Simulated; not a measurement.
# Ag2Se2K2, PBEsol: a self-consistent calculation at fixed positions

Program: an electronic-structure code (development build), plane waves with its own PAW datasets. The cell is strained, with displaced atoms. It was generated, and needn't be a real material.

## Input

Lengths are in Å, energies in eV and positions fractional. Keys for the starting density, mixing and convergence are left out.

```yaml
crystal:
  lattice:
    - [4.498549, -0.000937, -0.002234]
    - [-0.000937, 4.502141, 0.001147]
    - [-0.003751, 0.001926, 7.556323]
  atoms:
    - { symbol: Ag, position: [0.010912, 0.993101, 0.996749] }
    - { symbol: Ag, position: [0.49409, 0.440997, 0.981237] }
    - { symbol: Se, position: [0.997048, 0.464866, 0.19427] }
    - { symbol: Se, position: [0.460194, 0.949661, 0.809989] }
    - { symbol: K, position: [0.986039, 0.564611, 0.647131] }
    - { symbol: K, position: [0.540609, 0.025468, 0.307696] }
kpoints:
  mp_grid: { grid: [4, 4, 3], shift: [0.5, 0.0, 0.5] }
magnetization:
  spin_polarized: false
scf:
  occupations: { method: gaussian, width: 0.0304 }
  lower_state_search: "off"
hamiltonian:
  pseudopotentials: { kind: paw }
  xc: pbesol
basis:
  ecutwfc: 420
```

## Result

- Free energy: -28928.3043 eV per cell, -4821.3840 eV per atom (its zero depends on the PAW datasets)
- Energy extrapolated to zero smearing: -28928.3043 eV per cell
- Valence electrons: 88
- k-points at the start of the run: 24
- Spin: not polarised

Electrons near each atom are the smooth valence density's integral over a sphere (radii in Å: Ag 1.40, Se 1.40, K 1.40). The spheres may overlap, only waves up to 11 Å⁻¹ are summed, and the values aren't ionic charges.

| Atom | Electrons |
|---|---|
| Ag 1 | 18.15 |
| Ag 2 | 18.13 |
| Se 3 | 15.06 |
| Se 4 | 15.15 |
| K 5 | 7.87 |
| K 6 | 7.88 |

Long-wave Fourier components of the smooth valence density, as the integral over the cell of the density times exp(-iG·r), in electrons:

| h k l | d, Å | Re | Im |
|---|---|---|---|
| 0 0 1 | 7.556 | 38.4 | 1.19 |
| 0 1 0 | 4.502 | 1.14 | -2.20 |
| 1 0 0 | 4.498 | 0.59 | -2.45 |
| 0 1 1 | 3.869 | -5.97 | 5.99 |
| 1 0 -1 | 3.867 | -5.88 | 10.7 |
| 0 1 -1 | 3.867 | 11.0 | -16.5 |
| 1 0 1 | 3.864 | 2.56 | -17.7 |
| 0 0 2 | 3.778 | 3.66 | 2.69 |
| 1 -1 0 | 3.183 | -6.87 | -4.78 |
| 1 1 0 | 3.182 | -5.23 | -0.11 |
| 1 -1 -1 | 2.934 | 16.8 | -5.88 |
| 1 1 -1 | 2.933 | 18.4 | -3.47 |
| 1 -1 1 | 2.932 | 25.1 | -0.52 |
| 1 1 1 | 2.932 | 24.4 | 3.44 |

This state isn't known to be the ground state.
